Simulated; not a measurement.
# Pt5AsMnNi, a composed functional: a self-consistent calculation at fixed positions

Program: an electronic-structure code (development build), plane waves with its own PAW datasets. The cell is a crystal's, with a point defect. It was generated, and needn't be a real material.

## Input

Lengths are in Å, energies in eV and positions fractional. Keys for the starting density, mixing and convergence are left out.

```yaml
crystal:
  lattice:
    - [4.10837, 0.13556, 0.035115]
    - [0.13556, 4.029317, -0.035327]
    - [0.063354, -0.063736, 7.16229]
  atoms:
    - { symbol: Pt, position: [0.014844, 0.480102, 0.284584] }
    - { symbol: Pt, position: [0.494072, 0.043575, 0.271622] }
    - { symbol: Pt, position: [0.031838, 0.49376, 0.736958] }
    - { symbol: Pt, position: [0.555692, 0.004823, 0.726132] }
    - { symbol: Pt, position: [0.000106, 0.991999, 0.01308] }
    - { symbol: As, position: [0.035539, 0.971973, 0.506908] }
    - { symbol: Mn, position: [0.489113, 0.529053, 0.985208] }
    - { symbol: Ni, position: [0.414444, 0.592328, 0.510243] }
kpoints:
  mp_grid: { grid: [5, 5, 3], shift: [0.5, 0.0, 0.5] }
magnetization:
  spin_polarized: false
scf:
  occupations: { method: fermi_dirac }
  lower_state_search: "off"
hamiltonian:
  pseudopotentials: { kind: paw }
  xc:
    exchange: { pbe: { weight: 1.0, kappa: 0.951, mu: 0.1552 } }
    correlation: pbesol
basis:
  ecutwfc: 420
```

## Result

- Free energy: -76720.6375 eV per cell, -9590.0797 eV per atom (its zero depends on the PAW datasets)
- Energy extrapolated to zero smearing: -76720.4185 eV per cell
- Valence electrons: 138
- k-points at the start of the run: 38
- Spin: not polarised

Electrons near each atom are the smooth valence density's integral over a sphere (radii in Å: Pt 1.40, As 1.40, Mn 1.40, Ni 1.38). The spheres may overlap, only waves up to 11 Å⁻¹ are summed, and the values aren't ionic charges.

| Atom | Electrons |
|---|---|
| Pt 1 | 17.15 |
| Pt 2 | 17.10 |
| Pt 3 | 17.17 |
| Pt 4 | 17.14 |
| Pt 5 | 16.96 |
| As 6 | 14.71 |
| Mn 7 | 14.31 |
| Ni 8 | 18.46 |

Long-wave Fourier components of the smooth valence density, as its integral over the cell times exp(-iG·r), in electrons:

| h k l | d, Å | Re | Im |
|---|---|---|---|
| 0 0 1 | 7.161 | -10.1 | 1.93 |
| 1 0 0 | 4.101 | 0.26 | -11.2 |
| 0 1 0 | 4.022 | -0.08 | 7.07 |
| 1 0 1 | 3.587 | -0.03 | 7.47 |
| 0 0 2 | 3.580 | 1.52 | 0.12 |
| 0 1 -1 | 3.535 | 7.52 | -4.11 |
| 1 0 -1 | 3.531 | 5.31 | 10.6 |
| 0 1 1 | 3.479 | -1.91 | -8.62 |
| 1 1 0 | 2.973 | 2.67 | 6.23 |
| 1 -1 0 | 2.780 | -4.75 | 14.8 |
| 1 1 -1 | 2.746 | 5.81 | -2.28 |
| 1 1 1 | 2.745 | -0.25 | 1.17 |
| 1 0 2 | 2.722 | -1.58 | -9.56 |
| 0 1 -2 | 2.699 | -3.16 | 20.8 |

This state isn't known to be the ground state.
